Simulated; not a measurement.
# NdBi2O4Br, PBE: a self-consistent calculation at fixed positions

Program: an electronic-structure code (development build), plane waves with its own PAW datasets. The cell is strained, with displaced atoms. It was generated, and needn't be a real material.

## Input

Lengths are in Å, energies in eV and positions fractional. Keys for the starting density, mixing and convergence are left out.

```yaml
crystal:
  lattice:
    - [3.944816, -0.097051, 0.015857]
    - [-0.097051, 4.037863, 0.118568]
    - [0.037222, 0.278313, 9.323419]
  atoms:
    - { symbol: Nd, position: [0.995736, 0.001311, 0.982421] }
    - { symbol: Bi, position: [0.483791, 0.482034, 0.732508] }
    - { symbol: Bi, position: [0.49982, 0.489701, 0.278539] }
    - { symbol: O, position: [0.492584, 0.022495, 0.846852] }
    - { symbol: O, position: [0.966108, 0.488998, 0.838747] }
    - { symbol: O, position: [0.497177, 0.99898, 0.14819] }
    - { symbol: O, position: [0.994948, 0.504274, 0.158674] }
    - { symbol: Br, position: [0.997962, 0.003786, 0.488268] }
kpoints:
  mp_grid: { grid: [5, 5, 2], shift: [0.5, 0.0, 0.0] }
magnetization:
  spin_polarized: false
scf:
  occupations: { method: fermi_dirac }
  lower_state_search: "off"
hamiltonian:
  pseudopotentials: { kind: paw }
  xc: pbe
basis:
  ecutwfc: 420
```

## Result

- Free energy: -37180.0990 eV per cell, -4647.5124 eV per atom (its zero depends on the PAW datasets)
- Energy extrapolated to zero smearing: -37179.7952 eV per cell
- Valence electrons: 75
- k-points at the start of the run: 26
- Spin: not polarised

Electrons near each atom are the smooth valence density's integral over a sphere (radii in Å: Nd 1.40, Bi 1.40, O 0.95, Br 1.40). The spheres may overlap, only waves up to 11 Å⁻¹ are summed, and the values aren't ionic charges.

| Atom | Electrons |
|---|---|
| Nd 1 | 11.53 |
| Bi 2 | 12.79 |
| Bi 3 | 12.62 |
| O 4 | 5.72 |
| O 5 | 5.71 |
| O 6 | 5.60 |
| O 7 | 5.62 |
| Br 8 | 6.05 |

Long-wave Fourier components of the smooth valence density, as its integral over the cell times exp(-iG·r), in electrons:

| h k l | d, Å | Re | Im |
|---|---|---|---|
| 0 0 1 | 9.311 | 15.4 | 1.14 |
| 0 0 2 | 4.655 | -14.6 | 4.04 |
| 0 1 0 | 4.029 | -6.77 | -2.85 |
| 1 0 0 | 3.941 | -6.84 | 0.18 |
| 0 1 1 | 3.780 | 9.06 | 0.31 |
| 1 0 1 | 3.643 | 6.70 | 1.16 |
| 0 1 -1 | 3.620 | 5.99 | -0.81 |
| 1 0 -1 | 3.616 | 6.12 | 0.34 |
| 0 1 2 | 3.140 | 27.6 | 2.36 |
| 0 0 3 | 3.104 | -7.71 | 0.21 |
| 1 0 2 | 3.023 | 22.6 | 1.39 |
| 1 0 -2 | 2.993 | 24.0 | -0.12 |
| 0 1 -2 | 2.961 | 23.7 | 0.72 |
| 1 -1 0 | 2.889 | 6.37 | -2.00 |

This state isn't known to be the ground state.
